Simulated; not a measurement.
# NiKNa2O2, PBE +U with spin-orbit coupling: a self-consistent calculation at fixed positions

Program: an electronic-structure code (development build), plane waves with its own PAW datasets. The cell is a known structure type with other elements put in, at an estimated volume. It was generated, and needn't be a real material.

## Input

Lengths are in Å, energies in eV and positions fractional. Keys for the starting density, mixing and convergence are left out.

```yaml
crystal:
  lattice:
    - [0.0, 4.355989, 0.0]
    - [4.355989, 0.0, 0.0]
    - [2.177995, 2.177995, -5.481983]
  atoms:
    - { symbol: Ni, position: [0.0, 0.0, 0.0], spin: 2, spin_axis: [0.34637, 0.34637, -0.87181] }
    - { symbol: K, position: [0.581, 0.581, 0.838] }
    - { symbol: Na, position: [0.266, 0.766, 0.468] }
    - { symbol: Na, position: [0.766, 0.266, 0.468] }
    - { symbol: O, position: [0.833, 0.833, 0.334] }
    - { symbol: O, position: [0.159, 0.159, 0.682] }
kpoints:
  mp_grid: { grid: [5, 5, 4], shift: [0.5, 0.5, 0.0] }
magnetization:
  noncollinear: true
  spin_orbit: true
scf:
  occupations: { method: fermi_dirac }
hamiltonian:
  pseudopotentials: { kind: paw_fr }
  xc: pbe
  hubbard:
    projectors: all-electron-ortho-atomic
    sites: [{ species: Ni, l: d, u: 7.15, j: 0.64 }]
basis:
  ecutwfc: 420
```

## Result

- Free energy: -11485.1548 eV per cell, -1914.1925 eV per atom (its zero depends on the PAW datasets)
- Energy extrapolated to zero smearing: -11485.1548 eV per cell
- Valence electrons: 57
- k-points at the start of the run: 55
- Spin: spinor wavefunctions, with every site's spin moment under 0.01 μB

Electrons near each atom are the smooth valence density's integral over a sphere (radii in Å: Ni 1.38, K 1.40, Na 1.40, O 0.95). The spheres may overlap, only waves up to 11 Å⁻¹ are summed, and the values aren't ionic charges.

| Atom | Electrons |
|---|---|
| Ni 1 | 18.22 |
| K 2 | 7.89 |
| Na 3 | 8.43 |
| Na 4 | 8.43 |
| O 5 | 5.65 |
| O 6 | 5.65 |

Eigenvalues of the Hubbard occupation matrices (spin and orbital together):

- Ni 1 3d: 0.07 0.82 0.82 0.99 0.99 0.99 0.99 1.00 1.00 1.00

Long-wave Fourier components of the smooth valence density, as its integral over the cell times exp(-iG·r), in electrons:

| h k l | d, Å | Re | Im |
|---|---|---|---|
| 0 0 1 | 5.482 | -0.72 | 3.23 |
| 0 1 1 | 4.048 | 15.3 | -3.23 |
| 1 0 1 | 4.048 | 15.3 | -3.23 |
| 0 1 0 | 4.048 | 15.3 | 3.23 |
| 1 0 0 | 4.048 | 15.3 | 3.23 |
| 1 -1 0 | 3.080 | 14.6 | 0.00 |
| 1 1 1 | 3.080 | 14.6 | 0.00 |
| 0 1 2 | 2.800 | 4.27 | -4.08 |
| 1 0 2 | 2.800 | 4.27 | -4.08 |
| 0 1 -1 | 2.800 | 4.27 | 4.08 |
| 1 0 -1 | 2.800 | 4.27 | 4.08 |
| 0 0 2 | 2.741 | 18.1 | 9.72 |
| 1 1 2 | 2.685 | 23.7 | 6.60 |
| 1 -1 1 | 2.685 | 23.7 | 6.60 |

This state isn't known to be the ground state.
